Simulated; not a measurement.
# Cs3InF6, B3LYP: a self-consistent calculation at fixed positions

Program: an electronic-structure code (development build), plane waves with its own PAW datasets. The cell is a known structure type with other elements put in, at an estimated volume. It was generated, and needn't be a real material.

## Input

Lengths are in Å, energies in eV and positions fractional. Keys for the starting density, mixing and convergence are left out.

```yaml
crystal:
  lattice:
    - [0.0, 4.707071, 4.707071]
    - [4.707071, 0.0, 4.707071]
    - [4.707071, 4.707071, 0.0]
  atoms:
    - { symbol: Cs, position: [0.25, 0.25, 0.25] }
    - { symbol: Cs, position: [0.75, 0.75, 0.75] }
    - { symbol: Cs, position: [0.0, 0.0, 0.0] }
    - { symbol: In, position: [0.5, 0.5, 0.5] }
    - { symbol: F, position: [0.3076, 0.6924, 0.3076] }
    - { symbol: F, position: [0.3076, 0.6924, 0.6924] }
    - { symbol: F, position: [0.6924, 0.3076, 0.6924] }
    - { symbol: F, position: [0.6924, 0.3076, 0.3076] }
    - { symbol: F, position: [0.3076, 0.3076, 0.6924] }
    - { symbol: F, position: [0.6924, 0.6924, 0.3076] }
kpoints:
  mp_grid: { grid: [2, 2, 2], shift: [0, 0, 0] }
magnetization:
  spin_polarized: false
scf:
  occupations: { method: fermi_dirac }
hamiltonian:
  pseudopotentials: { kind: paw }
  xc: b3lyp
basis:
  ecutwfc: 420
```

## Result

The hybrid ran on the mesh above. Its free energy and density were then corrected to a 4×4×4 mesh, by adding the change that a BLYP run showed between the two meshes.

- Free energy: -27543.0739 eV per cell, -2754.3074 eV per atom (its zero depends on the PAW datasets)
- Valence electrons: 82
- k-points at the start of the run: 3
- Spin: not polarised

Electrons near each atom are the smooth valence density's integral over a sphere (radii in Å: Cs 1.40, In 1.40, F 0.96). The spheres may overlap, only waves up to 11 Å⁻¹ are summed, and the values aren't ionic charges.

| Atom | Electrons |
|---|---|
| Cs 1 | 6.67 |
| Cs 2 | 6.67 |
| Cs 3 | 6.72 |
| In 4 | 14.21 |
| F 5 | 6.86 |
| F 6 | 6.86 |
| F 7 | 6.86 |
| F 8 | 6.86 |
| F 9 | 6.86 |
| F 10 | 6.86 |

Long-wave Fourier components of the smooth valence density, as its integral over the cell times exp(-iG·r), in electrons:

| h k l | d, Å | Re | Im |
|---|---|---|---|
| 0 0 1 | 5.435 | -18.5 | 0.00 |
| 0 1 0 | 5.435 | -18.5 | 0.00 |
| 1 0 0 | 5.435 | -18.5 | 0.00 |
| 1 1 1 | 5.435 | -18.5 | 0.00 |
| 0 1 1 | 4.707 | 20.8 | 0.00 |
| 1 0 1 | 4.707 | 20.8 | 0.00 |
| 1 1 0 | 4.707 | 20.8 | 0.00 |
| 0 1 -1 | 3.328 | 13.1 | 0.00 |
| 1 0 -1 | 3.328 | 13.1 | 0.00 |
| 1 1 2 | 3.328 | 13.1 | 0.00 |
| 1 2 1 | 3.328 | 13.1 | 0.00 |
| 1 -1 0 | 3.328 | 13.1 | 0.00 |
| 2 1 1 | 3.328 | 13.1 | 0.00 |
| 0 1 2 | 2.838 | -2.61 | 0.00 |

This state isn't known to be the ground state.
